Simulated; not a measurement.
# Se8B8, PBE: a self-consistent calculation at fixed positions

Program: an electronic-structure code (development build), plane waves with its own PAW datasets. The cell is a slab in vacuum. It was generated, and needn't be a real material.

## Input

Lengths are in Å, energies in eV and positions fractional. Keys for the starting density, mixing and convergence are left out.

```yaml
crystal:
  lattice:
    - [3.491611, 0.0, 0.0]
    - [-1.678635, -2.987595, 0.0]
    - [0.0, 0.0, 30.834012]
  atoms:
    - { symbol: Se, position: [0.626333, 0.448422, 0.024122] }
    - { symbol: Se, position: [0.866136, 0.08092, 0.119175] }
    - { symbol: Se, position: [0.300401, 0.753572, 0.205132] }
    - { symbol: Se, position: [0.620285, 0.397193, 0.296736] }
    - { symbol: Se, position: [0.90454, 0.12389, 0.390127] }
    - { symbol: Se, position: [0.2324, 0.73819, 0.485522] }
    - { symbol: Se, position: [0.619013, 0.42241, 0.57511] }
    - { symbol: Se, position: [0.861071, 0.127075, 0.663934] }
    - { symbol: B, position: [0.283681, 0.787506, 0.06246] }
    - { symbol: B, position: [0.585384, 0.37084, 0.159786] }
    - { symbol: B, position: [0.964655, 0.119724, 0.245894] }
    - { symbol: B, position: [0.148709, 0.734935, 0.34739] }
    - { symbol: B, position: [0.508017, 0.404862, 0.437195] }
    - { symbol: B, position: [0.945265, 0.124267, 0.521999] }
    - { symbol: B, position: [0.219035, 0.779365, 0.611024] }
    - { symbol: B, position: [0.53101, 0.431117, 0.708074] }
kpoints:
  mp_grid: { grid: [6, 6, 1], shift: [0.0, 0.0, 0.0] }
magnetization:
  spin_polarized: false
scf:
  occupations: { method: gaussian, width: 0.0383 }
  lower_state_search: "off"
hamiltonian:
  pseudopotentials: { kind: paw }
  xc: pbe
basis:
  ecutwfc: 420
```

## Result

- Free energy: -44983.2992 eV per cell, -2811.4562 eV per atom (its zero depends on the PAW datasets)
- Energy extrapolated to zero smearing: -44983.2955 eV per cell
- Valence electrons: 152
- k-points at the start of the run: 20
- Spin: not polarised

Electrons near each atom are the smooth valence density's integral over a sphere (radii in Å: Se 1.40, B 1.15). The spheres may overlap, only waves up to 11 Å⁻¹ are summed, and the values aren't ionic charges.

| Atom | Electrons |
|---|---|
| Se 1 | 14.89 |
| Se 2 | 14.99 |
| Se 3 | 15.04 |
| Se 4 | 14.90 |
| Se 5 | 15.02 |
| Se 6 | 15.09 |
| Se 7 | 15.06 |
| Se 8 | 14.92 |
| B 9 | 2.33 |
| B 10 | 2.47 |
| B 11 | 2.37 |
| B 12 | 2.41 |
| B 13 | 2.33 |
| B 14 | 2.46 |
| B 15 | 2.43 |
| B 16 | 2.13 |

Long-wave Fourier components of the smooth valence density, as its integral over the cell times exp(-iG·r), in electrons:

| h k l | d, Å | Re | Im |
|---|---|---|---|
| 0 0 1 | 30.834 | -29.3 | -39.5 |
| 0 0 2 | 15.417 | 9.79 | -33.5 |
| 0 0 3 | 10.278 | 10.6 | -2.32 |
| 0 0 4 | 7.708 | -3.24 | -1.37 |
| 0 0 5 | 6.167 | 2.27 | -11.1 |
| 0 0 6 | 5.139 | 13.7 | -7.55 |
| 0 0 7 | 4.405 | 5.24 | 0.68 |
| 0 0 8 | 3.854 | 2.70 | -10.4 |
| 0 0 9 | 3.426 | 8.02 | -14.6 |
| 0 0 10 | 3.083 | 31.3 | 9.42 |
| 1 0 0 | 3.044 | -2.97 | 22.3 |
| 1 0 1 | 3.029 | -10.3 | 6.37 |
| 1 0 -1 | 3.029 | -3.06 | 1.50 |
| 0 1 0 | 2.988 | -5.12 | -14.1 |

This state isn't known to be the ground state.
